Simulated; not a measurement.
# Bi2Ho2In2, PBE: a self-consistent calculation at fixed positions

Program: an electronic-structure code (development build), plane waves with its own PAW datasets. The cell is a known structure type with other elements put in, then strained and with its atoms displaced. It was generated, and needn't be a real material.

## Input

Lengths are in Å, energies in eV and positions fractional. Keys for the starting density, mixing and convergence are left out.

```yaml
crystal:
  lattice:
    - [4.209622, -0.024297, -0.018962]
    - [-0.024297, 4.036828, -0.060507]
    - [-0.040121, -0.128023, 8.699727]
  atoms:
    - { symbol: Bi, position: [0.992393, 0.009087, 0.004179] }
    - { symbol: Bi, position: [0.465001, 0.511437, 0.000183] }
    - { symbol: Ho, position: [0.994382, 0.542837, 0.283009] }
    - { symbol: Ho, position: [0.510583, 0.000252, 0.739553] }
    - { symbol: In, position: [0.030413, 0.450964, 0.628247] }
    - { symbol: In, position: [0.509423, 0.984653, 0.369541] }
kpoints:
  mp_grid: { grid: [4, 5, 2], shift: [0.5, 0.5, 0.0] }
magnetization:
  spin_polarized: false
scf:
  occupations: { method: fermi_dirac }
  lower_state_search: "off"
hamiltonian:
  pseudopotentials: { kind: paw }
  xc: pbe
basis:
  ecutwfc: 420
```

## Result

- Free energy: -58622.4642 eV per cell, -9770.4107 eV per atom (its zero depends on the PAW datasets)
- Energy extrapolated to zero smearing: -58621.8232 eV per cell
- Valence electrons: 98
- k-points at the start of the run: 20
- Spin: not polarised

Electrons near each atom are the smooth valence density's integral over a sphere (radii in Å: Bi 1.40, Ho 1.40, In 1.40). The spheres may overlap, only waves up to 11 Å⁻¹ are summed, and the values aren't ionic charges.

| Atom | Electrons |
|---|---|
| Bi 1 | 13.15 |
| Bi 2 | 13.15 |
| Ho 3 | 19.13 |
| Ho 4 | 19.13 |
| In 5 | 11.53 |
| In 6 | 11.55 |

Long-wave Fourier components of the smooth valence density, as its integral over the cell times exp(-iG·r), in electrons:

| h k l | d, Å | Re | Im |
|---|---|---|---|
| 0 0 1 | 8.697 | 5.55 | -0.12 |
| 0 0 2 | 4.348 | -11.3 | 3.94 |
| 1 0 0 | 4.209 | 0.10 | -1.38 |
| 0 1 0 | 4.035 | 1.00 | 2.48 |
| 1 0 -1 | 3.803 | -3.13 | 17.1 |
| 1 0 1 | 3.775 | -0.82 | -19.1 |
| 0 1 -1 | 3.703 | -4.73 | -16.5 |
| 0 1 1 | 3.619 | 8.42 | 17.5 |
| 1 0 -2 | 3.039 | 3.39 | 5.57 |
| 1 0 2 | 3.010 | -0.57 | -10.8 |
| 0 1 -2 | 3.003 | 2.80 | -10.4 |
| 1 -1 0 | 2.931 | -24.6 | 4.59 |
| 0 1 2 | 2.915 | -6.08 | 4.00 |
| 0 0 3 | 2.899 | 36.4 | -2.59 |

This state isn't known to be the ground state.
